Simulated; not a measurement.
# Cu2Cr4O8, a composed functional: a self-consistent calculation at fixed positions

Program: an electronic-structure code (development build), plane waves with its own PAW datasets. The cell is a slab in vacuum. It was generated, and needn't be a real material.

## Input

Lengths are in Å, energies in eV and positions fractional. Keys for the starting density, mixing and convergence are left out.

```yaml
crystal:
  lattice:
    - [5.873393, 0.0, 0.0]
    - [-2.650595, 5.212479, 0.0]
    - [0.0, 0.0, 16.104503]
  atoms:
    - { symbol: Cu, position: [0.530748, 0.497327, 0.289157] }
    - { symbol: Cu, position: [0.913729, 0.174671, 0.183361] }
    - { symbol: Cr, position: [0.168866, 0.779142, 0.240281] }
    - { symbol: Cr, position: [0.425301, 0.159228, 0.084851] }
    - { symbol: Cr, position: [0.39717, 0.674871, 0.092726] }
    - { symbol: Cr, position: [0.887355, 0.64324, 0.09119] }
    - { symbol: O, position: [0.065722, 0.967246, 0.157698] }
    - { symbol: O, position: [0.239673, 0.320136, 0.013905] }
    - { symbol: O, position: [0.197449, 0.754842, 0.028671] }
    - { symbol: O, position: [0.686704, 0.738673, 0.03698] }
    - { symbol: O, position: [0.741431, 0.266391, 0.026861] }
    - { symbol: O, position: [0.077864, 0.484039, 0.179833] }
    - { symbol: O, position: [0.559569, 0.435323, 0.15982] }
    - { symbol: O, position: [0.459398, 0.888079, 0.179548] }
kpoints:
  mp_grid: { grid: [4, 4, 1], shift: [0.5, 0.0, 0.0] }
magnetization:
  spin_polarized: false
scf:
  occupations: { method: fermi_dirac }
  lower_state_search: "off"
hamiltonian:
  pseudopotentials: { kind: paw }
  xc: { exchange: r2scan, correlation: pbesol }
basis:
  ecutwfc: 500
```

## Result

- Free energy: -31363.7727 eV per cell, -2240.2695 eV per atom (its zero depends on the PAW datasets)
- Energy extrapolated to zero smearing: -31363.5026 eV per cell
- Valence electrons: 142
- k-points at the start of the run: 8
- Spin: not polarised

Electrons near each atom are the smooth valence density's integral over a sphere (radii in Å: Cu 1.40, Cr 1.40, O 0.95). The spheres may overlap, only waves up to 11 Å⁻¹ are summed, and the values aren't ionic charges.

| Atom | Electrons |
|---|---|
| Cu 1 | 18.01 |
| Cu 2 | 19.51 |
| Cr 3 | 13.89 |
| Cr 4 | 13.63 |
| Cr 5 | 14.58 |
| Cr 6 | 14.15 |
| O 7 | 5.75 |
| O 8 | 5.41 |
| O 9 | 5.69 |
| O 10 | 5.69 |
| O 11 | 5.47 |
| O 12 | 5.90 |
| O 13 | 5.69 |
| O 14 | 5.78 |

Long-wave Fourier components of the smooth valence density, as its integral over the cell times exp(-iG·r), in electrons:

| h k l | d, Å | Re | Im |
|---|---|---|---|
| 0 0 1 | 16.105 | 73.8 | -95.5 |
| 0 0 2 | 8.052 | -14.5 | -68.5 |
| 0 0 3 | 5.368 | -13.7 | -14.8 |
| 1 0 0 | 5.235 | -8.19 | -7.26 |
| 0 1 0 | 5.213 | -17.7 | 8.29 |
| 1 -1 0 | 4.996 | 2.09 | -5.73 |
| 1 0 1 | 4.979 | -3.80 | -0.40 |
| 1 0 -1 | 4.979 | 5.09 | -7.50 |
| 0 1 1 | 4.959 | 4.68 | 15.7 |
| 0 1 -1 | 4.959 | -6.79 | -8.75 |
| 1 -1 1 | 4.771 | -9.40 | -5.57 |
| 1 -1 -1 | 4.771 | -5.27 | 0.24 |
| 1 0 2 | 4.389 | -7.31 | -7.93 |
| 1 0 -2 | 4.389 | -2.75 | 9.95 |

This state isn't known to be the ground state.
